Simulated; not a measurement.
# Nd7ClPd8P8, a composed functional: a self-consistent calculation at fixed positions

Program: an electronic-structure code (development build), plane waves with its own PAW datasets. The cell is a crystal's, with a point defect. It was generated, and needn't be a real material.

## Input

Lengths are in Å, energies in eV and positions fractional. Keys for the starting density, mixing and convergence are left out.

```yaml
crystal:
  lattice:
    - [6.323075, 3.618734, -0.089111]
    - [-4.285852, 7.359525, -0.0467]
    - [2.030247, 3.565648, 7.704076]
  atoms:
    - { symbol: Nd, position: [0.25507, 0.631991, 0.504592] }
    - { symbol: Nd, position: [0.250953, 0.127586, 0.503054] }
    - { symbol: Nd, position: [0.729037, 0.868721, 0.509217] }
    - { symbol: Nd, position: [0.750454, 0.371874, 0.486456] }
    - { symbol: Cl, position: [0.022832, 0.985683, 0.012617] }
    - { symbol: Nd, position: [0.007489, 0.500319, 0.996935] }
    - { symbol: Nd, position: [0.488377, 0.744493, 0.997157] }
    - { symbol: Nd, position: [0.52828, 0.256574, 0.98121] }
    - { symbol: Pd, position: [0.446215, 0.554203, 0.768266] }
    - { symbol: Pd, position: [0.46114, 0.085186, 0.758304] }
    - { symbol: Pd, position: [0.968777, 0.319045, 0.734378] }
    - { symbol: Pd, position: [0.954155, 0.820365, 0.754325] }
    - { symbol: Pd, position: [0.062777, 0.203479, 0.235248] }
    - { symbol: Pd, position: [0.030111, 0.689408, 0.251878] }
    - { symbol: Pd, position: [0.541848, 0.953999, 0.248592] }
    - { symbol: Pd, position: [0.553364, 0.443563, 0.250993] }
    - { symbol: P, position: [0.280006, 0.316071, 0.75516] }
    - { symbol: P, position: [0.298355, 0.827992, 0.739181] }
    - { symbol: P, position: [0.803341, 0.057681, 0.740784] }
    - { symbol: P, position: [0.805004, 0.570042, 0.743591] }
    - { symbol: P, position: [0.216121, 0.45678, 0.238821] }
    - { symbol: P, position: [0.222135, 0.923215, 0.247787] }
    - { symbol: P, position: [0.704618, 0.186767, 0.256303] }
    - { symbol: P, position: [0.729853, 0.667302, 0.257844] }
kpoints:
  mp_grid: { grid: [3, 3, 3], shift: [0.5, 0.0, 0.0] }
magnetization:
  spin_polarized: false
scf:
  occupations: { method: gaussian, width: 0.0473 }
  lower_state_search: "off"
hamiltonian:
  pseudopotentials: { kind: paw }
  xc:
    exchange: { pbe: { weight: 1.0, kappa: 1.132, mu: 0.2669 } }
    correlation: pbe
total_charge: -2
basis:
  ecutwfc: 420
```

## Result

- Free energy: -115046.8309 eV per cell, -4793.6180 eV per atom (its zero depends on the PAW datasets)
- Energy extrapolated to zero smearing: -115046.7210 eV per cell
- Valence electrons: 291
- k-points at the start of the run: 14
- Spin: not polarised

Electrons near each atom are the smooth valence density's integral over a sphere (radii in Å: Nd 1.40, Cl 1.28, Pd 1.40, P 1.39). The spheres may overlap, only waves up to 11 Å⁻¹ are summed, and the values aren't ionic charges.

| Atom | Electrons |
|---|---|
| Nd 1 | 11.58 |
| Nd 2 | 11.57 |
| Nd 3 | 11.57 |
| Nd 4 | 11.61 |
| Cl 5 | 6.20 |
| Nd 6 | 11.60 |
| Nd 7 | 11.59 |
| Nd 8 | 11.60 |
| Pd 9 | 17.53 |
| Pd 10 | 17.52 |
| Pd 11 | 17.55 |
| Pd 12 | 17.56 |
| Pd 13 | 17.39 |
| Pd 14 | 17.71 |
| Pd 15 | 17.52 |
| Pd 16 | 17.60 |
| P 17 | 4.86 |
| P 18 | 4.69 |
| P 19 | 4.79 |
| P 20 | 4.75 |
| P 21 | 4.77 |
| P 22 | 4.72 |
| P 23 | 4.79 |
| P 24 | 5.00 |

Long-wave Fourier components of the smooth valence density, as its integral over the cell times exp(-iG·r), in electrons:

| h k l | d, Å | Re | Im |
|---|---|---|---|
| 0 1 0 | 8.236 | -9.58 | -2.80 |
| 0 0 1 | 7.758 | -3.54 | 1.50 |
| 1 0 0 | 6.656 | -6.34 | -1.81 |
| 0 1 1 | 6.539 | -4.56 | 1.69 |
| 1 0 1 | 6.532 | -3.21 | -3.04 |
| 1 -1 0 | 5.480 | -6.41 | -3.60 |
| 1 1 1 | 5.405 | -6.52 | 3.85 |
| 0 1 -1 | 5.043 | -7.14 | -0.90 |
| 1 1 0 | 4.918 | -7.17 | 2.76 |
| 1 -1 1 | 4.872 | -6.26 | 2.72 |
| 1 0 -1 | 4.266 | -6.85 | -1.79 |
| 1 0 2 | 4.169 | -7.66 | -10.9 |
| 1 -1 -1 | 4.163 | 1.27 | -3.82 |
| 0 2 0 | 4.118 | -4.87 | 0.43 |

This state isn't known to be the ground state.
